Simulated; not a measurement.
# Tl2Au2P2S6, PBE: a self-consistent calculation at fixed positions

Program: an electronic-structure code (development build), plane waves with its own PAW datasets. The cell is a known structure type with other elements put in, then strained and with its atoms displaced. It was generated, and needn't be a real material.

## Input

Lengths are in Å, energies in eV and positions fractional. Keys for the starting density, mixing and convergence are left out.

```yaml
crystal:
  lattice:
    - [5.800128, 3.398405, -0.062171]
    - [5.802449, -3.402369, -0.083333]
    - [-1.749109, -3.421, -6.900953]
  atoms:
    - { symbol: Tl, position: [0.063826, 0.249883, 0.771039] }
    - { symbol: Tl, position: [0.933353, 0.709866, 0.226428] }
    - { symbol: Au, position: [0.223149, 0.753638, 0.985014] }
    - { symbol: Au, position: [0.746637, 0.250842, 0.00694] }
    - { symbol: P, position: [0.325068, 0.036182, 0.335936] }
    - { symbol: P, position: [0.536821, 0.007632, 0.638871] }
    - { symbol: S, position: [0.440329, 0.188392, 0.193317] }
    - { symbol: S, position: [0.536812, 0.765588, 0.809846] }
    - { symbol: S, position: [0.063058, 0.76683, 0.663556] }
    - { symbol: S, position: [0.518251, 0.728687, 0.335654] }
    - { symbol: S, position: [0.02242, 0.198743, 0.33468] }
    - { symbol: S, position: [0.43021, 0.375223, 0.670849] }
kpoints:
  mp_grid: { grid: [4, 3, 3], shift: [0.5, 0.0, 0.5] }
magnetization:
  spin_polarized: false
scf:
  occupations: { method: gaussian, width: 0.0918 }
  lower_state_search: "off"
hamiltonian:
  pseudopotentials: { kind: paw }
  xc: pbe
basis:
  ecutwfc: 420
```

## Result

- Free energy: -56109.3116 eV per cell, -4675.7760 eV per atom (its zero depends on the PAW datasets)
- Energy extrapolated to zero smearing: -56109.3105 eV per cell
- Valence electrons: 110
- k-points at the start of the run: 18
- Spin: not polarised

Electrons near each atom are the smooth valence density's integral over a sphere (radii in Å: Tl 1.40, Au 1.40, P 1.39, S 1.32). The spheres may overlap, only waves up to 11 Å⁻¹ are summed, and the values aren't ionic charges.

| Atom | Electrons |
|---|---|
| Tl 1 | 11.16 |
| Tl 2 | 11.15 |
| Au 3 | 17.80 |
| Au 4 | 17.82 |
| P 5 | 6.43 |
| P 6 | 4.79 |
| S 7 | 5.37 |
| S 8 | 5.33 |
| S 9 | 5.21 |
| S 10 | 5.69 |
| S 11 | 5.85 |
| S 12 | 5.26 |

Long-wave Fourier components of the smooth valence density, as its integral over the cell times exp(-iG·r), in electrons:

| h k l | d, Å | Re | Im |
|---|---|---|---|
| 0 0 1 | 6.912 | 26.1 | 0.58 |
| 1 1 0 | 5.641 | 16.0 | -2.32 |
| 1 0 -1 | 5.622 | -2.79 | 4.12 |
| 0 1 0 | 5.609 | 5.18 | 0.63 |
| 0 1 1 | 5.162 | 5.60 | -2.22 |
| 1 0 0 | 5.137 | 7.48 | -6.29 |
| 1 1 -1 | 4.978 | 22.7 | -3.15 |
| 1 1 1 | 3.942 | 32.0 | 8.42 |
| 1 0 -2 | 3.857 | -11.3 | 2.03 |
| 0 1 -1 | 3.837 | -8.86 | 1.25 |
| 0 0 2 | 3.456 | -1.75 | 1.08 |
| 0 1 2 | 3.427 | -1.95 | 1.99 |
| 1 0 1 | 3.409 | 9.70 | 1.71 |
| 1 -1 -1 | 3.400 | -11.5 | -3.31 |

This state isn't known to be the ground state.
